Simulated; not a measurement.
# NC6SH7, r2SCAN: a self-consistent calculation at fixed positions

Program: an electronic-structure code (development build), plane waves with its own PAW datasets. The system is an isolated atom, molecule or cluster in a periodic box.

## Input

Lengths are in Å, energies in eV and positions fractional. Keys for the starting density, mixing and convergence are left out.

```yaml
crystal:
  lattice:
    - [17.73545, 0.0, 0.0]
    - [0.0, 15.875968, 0.0]
    - [0.0, 0.0, 15.987294]
  atoms:
    - { symbol: "N", position: [0.502408448, 0.4232643, 0.41868148] }
    - { symbol: C, position: [0.573016009, 0.442925499, 0.404264174] }
    - { symbol: C, position: [0.608118681, 0.516403244, 0.432746747] }
    - { symbol: C, position: [0.566755753, 0.573485563, 0.478080843] }
    - { symbol: C, position: [0.489283768, 0.555203806, 0.498640928] }
    - { symbol: C, position: [0.460794797, 0.47545346, 0.465651398] }
    - { symbol: S, position: [0.357745014, 0.454453957, 0.486383053] }
    - { symbol: C, position: [0.370342867, 0.417337648, 0.58926015] }
    - { symbol: H, position: [0.612655874, 0.398700417, 0.369114222] }
    - { symbol: H, position: [0.667268795, 0.531141402, 0.424450902] }
    - { symbol: H, position: [0.587168278, 0.628297464, 0.502998621] }
    - { symbol: H, position: [0.455131285, 0.596501467, 0.528829396] }
    - { symbol: H, position: [0.425322159, 0.40217038, 0.602834045] }
    - { symbol: H, position: [0.332731205, 0.371702536, 0.600900399] }
    - { symbol: H, position: [0.357125151, 0.473026646, 0.630885778] }
kpoints:
  mp_grid: { grid: [1, 1, 1], shift: [0.0, 0.0, 0.0] }
magnetization:
  spin_polarized: false
scf:
  occupations: { method: fermi_dirac }
  lower_state_search: "off"
hamiltonian:
  pseudopotentials: { kind: paw }
  xc: r2scan
basis:
  ecutwfc: 500
```

## Result

- Free energy: -2910.8864 eV per cell, -194.0591 eV per atom (its zero depends on the PAW datasets)
- Energy extrapolated to zero smearing: -2910.8864 eV per cell
- Valence electrons: 42
- k-points at the start of the run: 1
- Spin: not polarised

Electrons near each atom are the smooth valence density's integral over a sphere (radii in Å: N 1.02, C 1.06, S 1.32, H 0.66). The spheres may overlap, only waves up to 11 Å⁻¹ are summed, and the values aren't ionic charges.

| Atom | Electrons |
|---|---|
| N 1 | 5.52 |
| C 2 | 4.84 |
| C 3 | 4.74 |
| C 4 | 4.71 |
| C 5 | 4.58 |
| C 6 | 4.55 |
| S 7 | 5.68 |
| C 8 | 4.70 |
| H 9 | 0.82 |
| H 10 | 0.88 |
| H 11 | 0.97 |
| H 12 | 0.97 |
| H 13 | 0.96 |
| H 14 | 1.00 |
| H 15 | 0.84 |

Long-wave Fourier components of the smooth valence density, as its integral over the cell times exp(-iG·r), in electrons:

| h k l | d, Å | Re | Im |
|---|---|---|---|
| 1 0 0 | 17.735 | -34.3 | -3.23 |
| 0 0 1 | 15.987 | -37.6 | -5.27 |
| 0 1 0 | 15.876 | -37.7 | -5.04 |
| 1 0 1 | 11.875 | 36.0 | 8.19 |
| 1 0 -1 | 11.875 | 25.6 | -2.24 |
| 1 1 0 | 11.829 | 26.7 | 6.16 |
| 1 -1 0 | 11.829 | 34.8 | -0.74 |
| 0 1 1 | 11.265 | 33.5 | 8.76 |
| 0 1 -1 | 11.265 | 34.1 | -1.36 |
| 1 1 1 | 9.509 | -27.8 | -11.3 |
| 1 1 -1 | 9.509 | -20.2 | 1.42 |
| 1 -1 1 | 9.509 | -36.7 | -3.58 |
| 1 -1 -1 | 9.509 | -26.0 | 3.30 |
| 2 0 0 | 8.868 | 16.8 | 2.31 |

This state isn't known to be the ground state.
